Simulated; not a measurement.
# Ag2Se4Al2, r2SCAN: a self-consistent calculation at fixed positions

Program: an electronic-structure code (development build), plane waves with its own PAW datasets. The cell is strained, with displaced atoms. It was generated, and needn't be a real material.

## Input

Lengths are in Å, energies in eV and positions fractional. Keys for the starting density, mixing and convergence are left out.

```yaml
crystal:
  lattice:
    - [0.005027, 6.006827, -0.037722]
    - [6.104005, 0.005027, -0.010255]
    - [3.063771, 3.03997, -5.434178]
  atoms:
    - { symbol: Ag, position: [0.991577, 0.976319, 0.056427] }
    - { symbol: Ag, position: [0.776796, 0.255123, 0.536295] }
    - { symbol: Se, position: [0.36865, 0.395757, 0.82126] }
    - { symbol: Se, position: [0.661795, 0.105207, 0.294981] }
    - { symbol: Se, position: [0.880561, 0.852166, 0.753282] }
    - { symbol: Se, position: [0.148168, 0.633683, 0.241236] }
    - { symbol: Al, position: [0.533188, 0.446447, 0.988685] }
    - { symbol: Al, position: [0.237528, 0.834527, 0.448446] }
kpoints:
  mp_grid: { grid: [4, 4, 4], shift: [0.0, 0.5, 0.0] }
magnetization:
  spin_polarized: false
scf:
  occupations: { method: fermi_dirac }
  lower_state_search: "off"
hamiltonian:
  pseudopotentials: { kind: paw }
  xc: r2scan
basis:
  ecutwfc: 500
```

## Result

- Free energy: -38203.4851 eV per cell, -4775.4356 eV per atom (its zero depends on the PAW datasets)
- Energy extrapolated to zero smearing: -38203.4851 eV per cell
- Valence electrons: 108
- k-points at the start of the run: 32
- Spin: not polarised

Electrons near each atom are the smooth valence density's integral over a sphere (radii in Å: Ag 1.40, Se 1.40, Al 1.40). The spheres may overlap, only waves up to 11 Å⁻¹ are summed, and the values aren't ionic charges.

| Atom | Electrons |
|---|---|
| Ag 1 | 18.24 |
| Ag 2 | 18.15 |
| Se 3 | 15.34 |
| Se 4 | 15.18 |
| Se 5 | 15.21 |
| Se 6 | 15.21 |
| Al 7 | 2.55 |
| Al 8 | 1.98 |

Long-wave Fourier components of the smooth valence density, as the integral over the cell of the density times exp(-iG·r), in electrons:

| h k l | d, Å | Re | Im |
|---|---|---|---|
| 0 0 1 | 5.410 | 2.75 | -3.12 |
| 0 1 1 | 5.324 | 8.95 | 6.90 |
| 0 1 0 | 5.309 | 13.9 | -8.61 |
| 1 0 1 | 5.280 | 5.65 | -26.2 |
| 1 0 0 | 5.224 | 19.3 | 15.7 |
| 1 1 1 | 4.285 | 2.01 | 3.22 |
| 1 -1 0 | 4.278 | 0.67 | 4.90 |
| 1 1 2 | 3.377 | 6.50 | -53.6 |
| 1 -1 1 | 3.366 | 38.9 | 33.3 |
| 1 -1 -1 | 3.345 | 30.1 | -39.6 |
| 1 1 0 | 3.341 | 31.1 | 46.1 |
| 0 1 2 | 3.110 | 12.8 | -26.7 |
| 1 0 2 | 3.109 | 12.8 | -8.93 |
| 0 1 -1 | 3.100 | 2.50 | 20.4 |

This state isn't known to be the ground state.
